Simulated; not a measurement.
# Ba2CoO6W, PBE +U: a self-consistent calculation at fixed positions

Program: an electronic-structure code (development build), plane waves with its own PAW datasets. The cell is strained, with displaced atoms. It was generated, and needn't be a real material.

## Input

Lengths are in Å, energies in eV and positions fractional. Keys for the starting density, mixing and convergence are left out.

```yaml
crystal:
  lattice:
    - [0.149251, 4.089908, 4.213115]
    - [4.05786, 0.024992, 4.337374]
    - [4.116685, 4.272992, -0.033833]
  atoms:
    - { symbol: Ba, position: [0.258642, 0.254961, 0.245806] }
    - { symbol: Ba, position: [0.75049, 0.732316, 0.756537] }
    - { symbol: Co, position: [0.979954, 0.973572, 0.015786], spin: 3.0 }
    - { symbol: O, position: [0.754491, 0.259601, 0.267327] }
    - { symbol: O, position: [0.263952, 0.728523, 0.255982] }
    - { symbol: O, position: [0.27972, 0.726372, 0.734353] }
    - { symbol: O, position: [0.729131, 0.247477, 0.769594] }
    - { symbol: O, position: [0.267865, 0.273352, 0.714802] }
    - { symbol: O, position: [0.739612, 0.749979, 0.285034] }
    - { symbol: W, position: [0.509935, 0.485571, 0.510672], spin: 1.0 }
kpoints:
  mp_grid: { grid: [4, 4, 4], shift: [0.0, 0.5, 0.5] }
magnetization:
  spin_polarized: true
scf:
  occupations: { method: gaussian, width: 0.2715 }
  lower_state_search: "off"
hamiltonian:
  pseudopotentials: { kind: paw }
  xc: pbe
  hubbard:
    projectors: all-electron-ortho-atomic
    sites: [{ l: d, u_eff: 2.64, site: 2 }, { l: d, u_eff: 0.75, site: 9 }]
basis:
  ecutwfc: 420
```

## Result

- Free energy: -30820.5409 eV per cell, -3082.0541 eV per atom (its zero depends on the PAW datasets)
- Energy extrapolated to zero smearing: -30820.5409 eV per cell
- Valence electrons: 87
- k-points at the start of the run: 32
- Spin: collinear
- Total spin moment of the cell: about 3.0 μB

Electrons near each atom are the smooth valence density's integral over a sphere (radii in Å: Ba 1.40, Co 1.39, O 0.95, W 1.40). The spheres may overlap, only waves up to 11 Å⁻¹ are summed, and the values aren't ionic charges. The spin moments are the program's own, from other spheres that don't overlap.

| Atom | Electrons | Spin moment, μB |
|---|---|---|
| Ba 1 | 7.37 | 0.00 |
| Ba 2 | 7.38 | 0.00 |
| Co 3 | 16.27 | 2.52 |
| O 4 | 5.72 | 0.03 |
| O 5 | 5.64 | 0.04 |
| O 6 | 5.75 | 0.04 |
| O 7 | 5.69 | 0.04 |
| O 8 | 5.67 | 0.02 |
| O 9 | 5.67 | 0.06 |
| W 10 | 13.11 | 0.02 |

Long-wave Fourier components of the smooth valence density, as its integral over the cell times exp(-iG·r), in electrons:

| h k l | d, Å | Re | Im |
|---|---|---|---|
| 0 0 1 | 4.900 | 1.66 | -0.87 |
| 1 1 1 | 4.854 | 4.09 | 3.23 |
| 0 1 0 | 4.801 | 0.76 | 1.47 |
| 1 0 0 | 4.619 | 1.08 | 2.53 |
| 1 1 0 | 4.289 | 22.7 | 5.63 |
| 1 0 1 | 4.163 | 22.9 | -1.25 |
| 0 1 1 | 4.008 | 23.1 | -0.40 |
| 0 1 -1 | 3.046 | 17.5 | 4.44 |
| 1 1 2 | 2.964 | 16.9 | 0.78 |
| 1 2 1 | 2.963 | 16.6 | 7.60 |
| 2 1 1 | 2.932 | 16.1 | 2.19 |
| 1 0 -1 | 2.895 | 16.7 | 4.62 |
| 1 -1 0 | 2.816 | 16.3 | 0.28 |
| 1 2 0 | 2.594 | 5.99 | 4.08 |

This state isn't known to be the ground state.
